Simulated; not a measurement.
# V2Cl6, PBE with spin-orbit coupling: a self-consistent calculation at fixed positions

Program: an electronic-structure code (development build), plane waves with its own PAW datasets. The cell is a known structure type with other elements put in, then strained and with its atoms displaced. It was generated, and needn't be a real material.

## Input

Lengths are in Å, energies in eV and positions fractional. Keys for the starting density, mixing and convergence are left out.

```yaml
crystal:
  lattice:
    - [6.874744, -0.048183, -0.043131]
    - [-3.4791, 6.115429, -0.117808]
    - [-0.024768, -0.092418, 3.8854]
  atoms:
    - { symbol: V, position: [0.340473, 0.65903, 0.241393], spin: 2, spin_axis: [-0.00637, -0.02378, 0.9997] }
    - { symbol: V, position: [0.665873, 0.337908, 0.757951], spin: 2, spin_axis: [-0.00637, -0.02378, 0.9997] }
    - { symbol: Cl, position: [0.365686, 0.293212, 0.245824] }
    - { symbol: Cl, position: [0.065877, 0.362759, 0.728676] }
    - { symbol: Cl, position: [0.717732, 0.076851, 0.255447] }
    - { symbol: Cl, position: [0.608446, 0.684483, 0.726994] }
    - { symbol: Cl, position: [0.920767, 0.616849, 0.269418] }
    - { symbol: Cl, position: [0.294294, 0.918961, 0.747943] }
kpoints:
  mp_grid: { grid: [3, 3, 5], shift: [0.0, 0.5, 0.5] }
magnetization:
  noncollinear: true
  spin_orbit: true
scf:
  occupations: { method: fermi_dirac, width: 0.065 }
hamiltonian:
  pseudopotentials: { kind: paw_fr }
  xc: pbe
basis:
  ecutwfc: 420
```

## Result

- Free energy: -12307.1673 eV per cell, -1538.3959 eV per atom (its zero depends on the PAW datasets)
- Energy extrapolated to zero smearing: -12307.1159 eV per cell
- Valence electrons: 68
- k-points at the start of the run: 45
- Spin: spinor wavefunctions
- Total spin moment of the cell: about (2.1, 1.3, 3.1) μB

Electrons near each atom are the smooth valence density's integral over a sphere (radii in Å: V 1.40, Cl 1.28). The spheres may overlap, only waves up to 11 Å⁻¹ are summed, and the values aren't ionic charges. The spin moments are the program's own, under a smooth weight round each atom that overlaps its neighbours', so an atom can show some of a neighbour's spin and they needn't add up to the total.

| Atom | Electrons | Spin moment (x, y, z), μB |
|---|---|---|
| V 1 | 11.54 | 1.02, 0.63, 1.49 |
| V 2 | 11.53 | 1.02, 0.63, 1.49 |
| Cl 3 | 6.17 | -0.03, -0.02, -0.05 |
| Cl 4 | 6.17 | -0.04, -0.03, -0.06 |
| Cl 5 | 6.15 | -0.04, -0.03, -0.07 |
| Cl 6 | 6.19 | -0.03, -0.02, -0.04 |
| Cl 7 | 6.17 | -0.03, -0.02, -0.04 |
| Cl 8 | 6.15 | -0.03, -0.02, -0.05 |

Long-wave Fourier components of the smooth valence density, as the integral over the cell of the density times exp(-iG·r), in electrons:

| h k l | d, Å | Re | Im |
|---|---|---|---|
| 0 1 0 | 6.086 | -13.7 | -0.79 |
| 1 -1 0 | 6.022 | -11.0 | 0.90 |
| 1 0 0 | 5.949 | -12.3 | 0.09 |
| 0 0 1 | 3.882 | -0.93 | -0.05 |
| 1 -2 0 | 3.516 | 7.27 | 0.08 |
| 1 1 0 | 3.472 | 8.99 | -1.59 |
| 2 -1 0 | 3.437 | 6.58 | -1.22 |
| 0 1 -1 | 3.345 | -8.97 | -0.46 |
| 1 0 -1 | 3.303 | 8.19 | -0.30 |
| 1 -1 1 | 3.280 | 10.1 | -1.07 |
| 1 -1 -1 | 3.246 | -10.8 | 0.30 |
| 0 1 1 | 3.206 | 9.33 | -0.50 |
| 1 0 1 | 3.201 | -9.96 | -0.76 |
| 0 2 0 | 3.043 | -8.69 | -0.79 |

This state isn't known to be the ground state.
